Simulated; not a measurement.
# Cl2F6Rb2Sb2, PBE: a self-consistent calculation at fixed positions

Program: an electronic-structure code (development build), plane waves with its own PAW datasets. The cell is a slab in vacuum. It was generated, and needn't be a real material.

## Input

Lengths are in Å, energies in eV and positions fractional. Keys for the starting density, mixing and convergence are left out.

```yaml
crystal:
  lattice:
    - [4.572514, 0.0, 0.0]
    - [-1.258064, 8.833935, 0.0]
    - [0.0, 0.0, 22.81192567]
  atoms:
    - { symbol: Cl, position: [0.728298, 0.998558, 0.39542214] }
    - { symbol: Cl, position: [0.545807, 0.678381, 0.52511399] }
    - { symbol: F, position: [0.235016, 0.989757, 0.58372644] }
    - { symbol: F, position: [0.396461, 0.307344, 0.62738788] }
    - { symbol: Rb, position: [0.342333, 0.316596, 0.37261212] }
    - { symbol: Rb, position: [0.950787, 0.380983, 0.55630085] }
    - { symbol: Sb, position: [0.342314, 0.980597, 0.50975871] }
    - { symbol: Sb, position: [0.916713, 0.722207, 0.42445886] }
    - { symbol: F, position: [0.370209, 0.203176, 0.50070217] }
    - { symbol: F, position: [0.918043, 0.484018, 0.4314034] }
    - { symbol: F, position: [0.74208, 0.04407, 0.53089574] }
    - { symbol: F, position: [0.539188, 0.640567, 0.39594082] }
kpoints:
  mp_grid: { grid: [4, 2, 1], shift: [0.0, 0.0, 0.0] }
magnetization:
  spin_polarized: false
scf:
  occupations: { method: fermi_dirac, width: 0.0597 }
  lower_state_search: "off"
hamiltonian:
  pseudopotentials: { kind: paw }
  xc: pbe
efield:
  axis: 3
  dipole_correction: true
  amplitude: 0.286
basis:
  ecutwfc: 420
```

## Result

- Free energy: -26517.8338 eV per cell, -2209.8195 eV per atom (its zero depends on the PAW datasets)
- Energy extrapolated to zero smearing: -26517.7783 eV per cell
- Valence electrons: 104
- k-points at the start of the run: 6
- Spin: not polarised

Electrons near each atom are the smooth valence density's integral over a sphere (radii in Å: Cl 1.28, F 0.96, Rb 1.40, Sb 1.40). The spheres may overlap, only waves up to 11 Å⁻¹ are summed, and the values aren't ionic charges.

| Atom | Electrons |
|---|---|
| Cl 1 | 6.18 |
| Cl 2 | 6.12 |
| F 3 | 6.79 |
| F 4 | 6.51 |
| Rb 5 | 7.42 |
| Rb 6 | 7.44 |
| Sb 7 | 13.79 |
| Sb 8 | 13.04 |
| F 9 | 6.71 |
| F 10 | 6.67 |
| F 11 | 6.74 |
| F 12 | 6.75 |

Long-wave Fourier components of the smooth valence density, as its integral over the cell times exp(-iG·r), in electrons:

| h k l | d, Å | Re | Im |
|---|---|---|---|
| 0 0 1 | 22.812 | -91.3 | -9.38 |
| 0 0 2 | 11.406 | 59.3 | 13.4 |
| 0 1 0 | 8.834 | 7.78 | -1.45 |
| 0 1 1 | 8.238 | 0.69 | 5.79 |
| 0 1 -1 | 8.238 | -18.9 | -6.46 |
| 0 0 3 | 7.604 | -22.8 | -10.1 |
| 0 1 2 | 6.984 | -4.31 | -7.30 |
| 0 1 -2 | 6.984 | 28.8 | 14.9 |
| 0 1 3 | 5.763 | 2.92 | 9.09 |
| 0 1 -3 | 5.763 | -33.6 | -18.8 |
| 0 0 4 | 5.703 | -3.74 | 0.99 |
| 0 1 4 | 4.791 | 2.09 | -13.3 |
| 0 1 -4 | 4.791 | 31.3 | 15.2 |
| 0 0 5 | 4.562 | 13.6 | 9.67 |

This state isn't known to be the ground state.
